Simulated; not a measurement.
# Sc2Nd2Ge2, a composed functional: a self-consistent calculation at fixed positions

Program: an electronic-structure code (development build), plane waves with its own PAW datasets. The cell is a known structure type with other elements put in, at an estimated volume. It was generated, and needn't be a real material.

## Input

Lengths are in Å, energies in eV and positions fractional. Keys for the starting density, mixing and convergence are left out.

```yaml
crystal:
  lattice:
    - [0.0, 4.33932129, 0.0]
    - [4.33932129, 0.0, 0.0]
    - [2.16966014, 2.16966014, -7.97141821]
  atoms:
    - { symbol: Sc, position: [0.5, 0.0, 0.0] }
    - { symbol: Sc, position: [0.0, 0.5, 0.0] }
    - { symbol: Nd, position: [0.326, 0.326, 0.348] }
    - { symbol: Nd, position: [0.674, 0.674, 0.652] }
    - { symbol: Ge, position: [0.124, 0.124, 0.752] }
    - { symbol: Ge, position: [0.876, 0.876, 0.248] }
kpoints:
  mp_grid: { grid: [4, 4, 3], shift: [0.0, 0.0, 0.0] }
magnetization:
  spin_polarized: false
scf:
  occupations: { method: fermi_dirac }
  lower_state_search: "off"
hamiltonian:
  pseudopotentials: { kind: paw }
  xc: { exchange: { rpw86: 0.68, pbe: 0.32 }, correlation: lda }
basis:
  ecutwfc: 420
```

## Result

- Free energy: -27928.0722 eV per cell, -4654.6787 eV per atom (its zero depends on the PAW datasets)
- Energy extrapolated to zero smearing: -27927.5087 eV per cell
- Valence electrons: 78
- k-points at the start of the run: 17
- Spin: not polarised

Electrons near each atom are the smooth valence density's integral over a sphere (radii in Å: Sc 1.40, Nd 1.40, Ge 1.40). The spheres may overlap, only waves up to 11 Å⁻¹ are summed, and the values aren't ionic charges.

| Atom | Electrons |
|---|---|
| Sc 1 | 9.57 |
| Sc 2 | 9.57 |
| Nd 3 | 11.56 |
| Nd 4 | 11.56 |
| Ge 5 | 13.11 |
| Ge 6 | 13.11 |

Long-wave Fourier components of the smooth valence density, as its integral over the cell times exp(-iG·r), in electrons:

| h k l | d, Å | Re | Im |
|---|---|---|---|
| 0 0 1 | 7.971 | 6.13 | 0.00 |
| 0 1 0 | 4.187 | 7.87 | 0.00 |
| 0 1 1 | 4.187 | 7.87 | 0.00 |
| 1 0 0 | 4.187 | 7.87 | 0.00 |
| 1 0 1 | 4.187 | 7.87 | 0.00 |
| 0 0 2 | 3.986 | -12.9 | 0.00 |
| 0 1 2 | 3.361 | 0.28 | 0.00 |
| 0 1 -1 | 3.361 | 0.28 | 0.00 |
| 1 0 -1 | 3.361 | 0.28 | 0.00 |
| 1 0 2 | 3.361 | 0.28 | 0.00 |
| 1 1 1 | 3.068 | 20.5 | 0.00 |
| 1 -1 0 | 3.068 | 20.5 | 0.00 |
| 1 1 0 | 2.864 | -19.1 | 0.00 |
| 1 -1 1 | 2.864 | -19.1 | 0.00 |

A later search on this cell and these settings reached a state 4.9 meV per atom lower, so the state above isn't the ground state.
